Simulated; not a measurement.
# H4Y3NdTi2, PBE: a self-consistent calculation at fixed positions

Program: an electronic-structure code (development build), plane waves with its own PAW datasets. The cell is a crystal's, with a point defect. It was generated, and needn't be a real material.

## Input

Lengths are in Å, energies in eV and positions fractional. Keys for the starting density, mixing and convergence are left out.

```yaml
crystal:
  lattice:
    - [5.913826, 3.344749, -0.023367]
    - [-1.959761, 3.324805, 0.017534]
    - [-0.033551, 0.013846, 6.267731]
  atoms:
    - { symbol: H, position: [0.177525, 0.493816, 0.609072] }
    - { symbol: H, position: [0.667541, 0.00027, 0.602381] }
    - { symbol: H, position: [0.332997, 0.01158, 0.399423] }
    - { symbol: H, position: [0.836042, 0.510141, 0.408036] }
    - { symbol: "Y", position: [0.160508, 0.484849, 0.222283] }
    - { symbol: "Y", position: [0.663746, 0.983568, 0.228905] }
    - { symbol: "Y", position: [0.324668, 0.005293, 0.770234] }
    - { symbol: Nd, position: [0.836826, 0.500341, 0.770387] }
    - { symbol: Ti, position: [0.000755, 0.999502, 0.993948] }
    - { symbol: Ti, position: [0.496134, 0.507789, 0.010233] }
kpoints:
  mp_grid: { grid: [3, 5, 3], shift: [0.0, 0.5, 0.5] }
magnetization:
  spin_polarized: false
scf:
  occupations: { method: fermi_dirac }
  lower_state_search: "off"
hamiltonian:
  pseudopotentials: { kind: paw }
  xc: pbe
basis:
  ecutwfc: 420
```

## Result

- Free energy: -23933.4074 eV per cell, -2393.3407 eV per atom (its zero depends on the PAW datasets)
- Energy extrapolated to zero smearing: -23933.0661 eV per cell
- Valence electrons: 75
- k-points at the start of the run: 23
- Spin: not polarised

Electrons near each atom are the smooth valence density's integral over a sphere (radii in Å: H 0.66, Y 1.40, Nd 1.40, Ti 1.40). The spheres may overlap, only waves up to 11 Å⁻¹ are summed, and the values aren't ionic charges.

| Atom | Electrons |
|---|---|
| H 1 | 0.62 |
| H 2 | 0.62 |
| H 3 | 0.61 |
| H 4 | 0.62 |
| Y 5 | 9.12 |
| Y 6 | 9.10 |
| Y 7 | 9.10 |
| Nd 8 | 11.79 |
| Ti 9 | 11.42 |
| Ti 10 | 11.30 |

Long-wave Fourier components of the smooth valence density, as its integral over the cell times exp(-iG·r), in electrons:

| h k l | d, Å | Re | Im |
|---|---|---|---|
| 1 0 0 | 6.793 | 2.09 | 1.58 |
| 0 0 1 | 6.267 | 23.5 | 2.33 |
| 1 0 -1 | 4.622 | 1.84 | -2.79 |
| 1 0 1 | 4.591 | -0.89 | 2.12 |
| 0 1 0 | 3.859 | -1.79 | 0.26 |
| 2 0 0 | 3.397 | 1.95 | 1.23 |
| 1 -1 0 | 3.381 | 2.95 | -0.59 |
| 1 1 0 | 3.330 | 0.36 | -2.25 |
| 0 1 1 | 3.299 | -0.16 | -0.34 |
| 0 1 -1 | 3.273 | -0.69 | 1.13 |
| 0 0 2 | 3.134 | -6.27 | -0.53 |
| 2 0 -1 | 2.995 | 31.9 | 1.73 |
| 1 -1 -1 | 2.990 | -3.81 | 1.84 |
| 2 0 1 | 2.978 | -3.30 | -1.59 |

This state isn't known to be the ground state.
